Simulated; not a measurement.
# O6Rb2Hg2, BLYP: a self-consistent calculation at fixed positions

Program: an electronic-structure code (development build), plane waves with its own PAW datasets. The cell is a known structure type with other elements put in, at an estimated volume. It was generated, and needn't be a real material.

## Input

Lengths are in Å, energies in eV and positions fractional. Keys for the starting density, mixing and convergence are left out.

```yaml
crystal:
  lattice:
    - [3.05881, 5.298013, 0.0]
    - [-3.05881, 5.298013, 0.0]
    - [-3.05881, 1.766, 5.158213]
  atoms:
    - { symbol: O, position: [0.665, 0.085, 0.75] }
    - { symbol: O, position: [0.25, 0.915, 0.75] }
    - { symbol: O, position: [0.835, 0.5, 0.75] }
    - { symbol: O, position: [0.75, 0.085, 0.25] }
    - { symbol: O, position: [0.335, 0.915, 0.25] }
    - { symbol: O, position: [0.165, 0.5, 0.25] }
    - { symbol: Rb, position: [0.0, 0.0, 0.0] }
    - { symbol: Rb, position: [0.5, 0.0, 0.5] }
    - { symbol: Hg, position: [0.25, 0.5, 0.75] }
    - { symbol: Hg, position: [0.75, 0.5, 0.25] }
kpoints:
  mp_grid: { grid: [4, 4, 4], shift: [0.0, 0.0, 0.5] }
magnetization:
  spin_polarized: false
scf:
  occupations: { method: fermi_dirac }
  lower_state_search: "off"
hamiltonian:
  pseudopotentials: { kind: paw }
  xc: blyp
basis:
  ecutwfc: 420
```

## Result

- Free energy: -37634.7914 eV per cell, -3763.4791 eV per atom (its zero depends on the PAW datasets)
- Energy extrapolated to zero smearing: -37634.6974 eV per cell
- Valence electrons: 94
- k-points at the start of the run: 10
- Spin: not polarised

Electrons near each atom are the smooth valence density's integral over a sphere (radii in Å: O 0.95, Rb 1.40, Hg 1.40). The spheres may overlap, only waves up to 11 Å⁻¹ are summed, and the values aren't ionic charges.

| Atom | Electrons |
|---|---|
| O 1 | 5.38 |
| O 2 | 5.38 |
| O 3 | 5.38 |
| O 4 | 5.38 |
| O 5 | 5.38 |
| O 6 | 5.38 |
| Rb 7 | 7.77 |
| Rb 8 | 7.77 |
| Hg 9 | 18.21 |
| Hg 10 | 18.21 |

Long-wave Fourier components of the smooth valence density, as its integral over the cell times exp(-iG·r), in electrons:

| h k l | d, Å | Re | Im |
|---|---|---|---|
| 1 1 1 | 4.371 | -11.8 | 0.00 |
| 0 1 0 | 4.371 | -11.8 | 0.00 |
| 1 0 -1 | 4.371 | -11.8 | 0.00 |
| 0 1 2 | 3.124 | 27.6 | 0.00 |
| 1 0 1 | 3.124 | 27.6 | 0.00 |
| 1 1 -1 | 3.124 | 27.6 | 0.00 |
| 1 2 1 | 3.059 | 22.6 | 0.00 |
| 2 1 0 | 3.059 | 22.6 | 0.00 |
| 1 -1 -1 | 3.059 | 22.6 | 0.00 |
| 1 2 0 | 2.631 | 15.1 | 0.00 |
| 1 2 2 | 2.631 | -15.1 | 0.00 |
| 1 -1 0 | 2.631 | -15.1 | 0.00 |
| 1 -1 -2 | 2.631 | 15.1 | 0.00 |
| 2 1 1 | 2.631 | 15.1 | 0.00 |

This state isn't known to be the ground state.
